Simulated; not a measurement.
# Ti4Pd4, a composed functional +U: a self-consistent calculation at fixed positions

Program: an electronic-structure code (development build), plane waves with its own PAW datasets. The cell is strained, with displaced atoms. It was generated, and needn't be a real material.

## Input

Lengths are in Å, energies in eV and positions fractional. Keys for the starting density, mixing and convergence are left out.

```yaml
crystal:
  lattice:
    - [6.534802, -0.014448, -0.013715]
    - [-0.014448, 6.396857, 0.039661]
    - [-0.006858, 0.019831, 3.082091]
  atoms:
    - { symbol: Ti, position: [0.234471, 0.240512, 0.504893] }
    - { symbol: Ti, position: [0.248536, 0.756637, 0.47776] }
    - { symbol: Ti, position: [0.75442, 0.259864, 0.441836] }
    - { symbol: Ti, position: [0.72698, 0.761658, 0.515776] }
    - { symbol: Pd, position: [0.989173, 0.982686, 0.972081] }
    - { symbol: Pd, position: [0.001535, 0.489329, 0.996286] }
    - { symbol: Pd, position: [0.49848, 0.998907, 0.044617] }
    - { symbol: Pd, position: [0.490895, 0.505453, 0.948923] }
kpoints:
  mp_grid: { grid: [3, 3, 6], shift: [0.0, 0.5, 0.0] }
magnetization:
  spin_polarized: false
scf:
  occupations: { method: fermi_dirac, width: 0.025 }
  lower_state_search: "off"
hamiltonian:
  pseudopotentials: { kind: paw }
  xc: { exchange: { slater: 0.54, rpw86: 0.46 }, correlation: pbe }
  hubbard:
    projectors: atomic
    sites:
      - { species: Pd, l: d, u_eff: 3.78 }
      - { species: Ti, l: d, u_eff: 2.47 }
basis:
  ecutwfc: 420
```

## Result

- Free energy: -37455.9063 eV per cell, -4681.9883 eV per atom (its zero depends on the PAW datasets)
- Energy extrapolated to zero smearing: -37455.8950 eV per cell
- Valence electrons: 120
- k-points at the start of the run: 28
- Spin: not polarised

Electrons near each atom are the smooth valence density's integral over a sphere (radii in Å: Ti 1.40, Pd 1.40). The spheres may overlap, only waves up to 11 Å⁻¹ are summed, and the values aren't ionic charges.

| Atom | Electrons |
|---|---|
| Ti 1 | 10.78 |
| Ti 2 | 10.82 |
| Ti 3 | 10.79 |
| Ti 4 | 10.85 |
| Pd 5 | 17.52 |
| Pd 6 | 17.49 |
| Pd 7 | 17.54 |
| Pd 8 | 17.48 |

Eigenvalues of the Hubbard occupation matrices (for one spin):

- Ti 1 3d: 0.21 0.27 0.40 0.44 0.48
- Ti 2 3d: 0.22 0.25 0.40 0.45 0.49
- Ti 3 3d: 0.21 0.28 0.41 0.44 0.46
- Ti 4 3d: 0.23 0.25 0.41 0.44 0.48
- Pd 5 4d: 0.97 0.97 0.97 0.97 0.97
- Pd 6 4d: 0.97 0.97 0.97 0.97 0.97
- Pd 7 4d: 0.97 0.97 0.97 0.97 0.97
- Pd 8 4d: 0.97 0.97 0.97 0.97 0.97

Long-wave Fourier components of the smooth valence density, as its integral over the cell times exp(-iG·r), in electrons:

| h k l | d, Å | Re | Im |
|---|---|---|---|
| 1 0 0 | 6.535 | -0.11 | -0.20 |
| 0 1 0 | 6.396 | 1.12 | 1.35 |
| 1 -1 0 | 4.581 | -0.24 | 3.44 |
| 1 1 0 | 4.561 | -0.11 | -1.44 |
| 2 0 0 | 3.267 | 19.3 | -0.32 |
| 0 2 0 | 3.198 | 18.5 | 5.43 |
| 0 0 1 | 3.082 | 17.7 | 0.12 |
| 2 -1 0 | 2.915 | -1.77 | -0.66 |
| 2 1 0 | 2.905 | 0.09 | 1.49 |
| 1 -2 0 | 2.878 | 2.02 | -4.39 |
| 1 2 0 | 2.868 | -2.58 | 4.36 |
| 1 0 -1 | 2.792 | -0.15 | -1.22 |
| 0 1 1 | 2.790 | -3.08 | -4.19 |
| 1 0 1 | 2.783 | 1.95 | 1.98 |

This state isn't known to be the ground state.
